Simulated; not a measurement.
# Ag2P2Eu2, r2SCAN: a self-consistent calculation at fixed positions

Program: an electronic-structure code (development build), plane waves with its own PAW datasets. The cell is strained, with displaced atoms. It was generated, and needn't be a real material.

## Input

Lengths are in Å, energies in eV and positions fractional. Keys for the starting density, mixing and convergence are left out.

```yaml
crystal:
  lattice:
    - [2.310178, 3.906683, 0.021164]
    - [-2.192345, 3.838653, 0.100087]
    - [-0.144682, 0.128333, 8.170087]
  atoms:
    - { symbol: Ag, position: [0.343145, 0.339532, 0.757264] }
    - { symbol: Ag, position: [0.656794, 0.682053, 0.252126] }
    - { symbol: P, position: [0.339499, 0.327416, 0.259311] }
    - { symbol: P, position: [0.667223, 0.637216, 0.752818] }
    - { symbol: Eu, position: [0.999295, 0.987394, 0.000454] }
    - { symbol: Eu, position: [0.010878, 0.00562, 0.508508] }
kpoints:
  mp_grid: { grid: [5, 5, 3], shift: [0.0, 0.5, 0.0] }
magnetization:
  spin_polarized: false
scf:
  occupations: { method: fermi_dirac }
  lower_state_search: standard
hamiltonian:
  pseudopotentials: { kind: paw }
  xc: r2scan
basis:
  ecutwfc: 500
```

## Result

- Free energy: -34276.4866 eV per cell, -5712.7478 eV per atom (its zero depends on the PAW datasets)
- Energy extrapolated to zero smearing: -34276.3156 eV per cell
- Valence electrons: 82
- k-points at the start of the run: 38
- Spin: not polarised

Electrons near each atom are the smooth valence density's integral over a sphere (radii in Å: Ag 1.40, P 1.39, Eu 1.40). The spheres may overlap, only waves up to 11 Å⁻¹ are summed, and the values aren't ionic charges.

| Atom | Electrons |
|---|---|
| Ag 1 | 18.20 |
| Ag 2 | 18.17 |
| P 3 | 4.46 |
| P 4 | 4.50 |
| Eu 5 | 14.68 |
| Eu 6 | 14.67 |

Long-wave Fourier components of the smooth valence density, as its integral over the cell times exp(-iG·r), in electrons:

| h k l | d, Å | Re | Im |
|---|---|---|---|
| 0 0 1 | 8.163 | 0.42 | 0.76 |
| 0 0 2 | 4.082 | -11.9 | 0.87 |
| 1 0 0 | 3.943 | 4.16 | -0.69 |
| 1 1 0 | 3.870 | 7.01 | 0.48 |
| 0 1 0 | 3.838 | 6.12 | 1.11 |
| 1 0 -1 | 3.572 | -19.4 | -0.39 |
| 1 1 1 | 3.541 | -20.2 | 5.29 |
| 0 1 1 | 3.537 | 20.4 | -0.86 |
| 1 0 1 | 3.530 | 19.0 | 0.93 |
| 1 1 -1 | 3.454 | 19.9 | -0.01 |
| 0 1 -1 | 3.413 | -20.6 | 2.21 |
| 0 1 2 | 2.863 | 32.5 | -2.13 |
| 1 0 -2 | 2.858 | 32.7 | 1.28 |
| 1 1 2 | 2.854 | 30.1 | -2.56 |

This state isn't known to be the ground state.
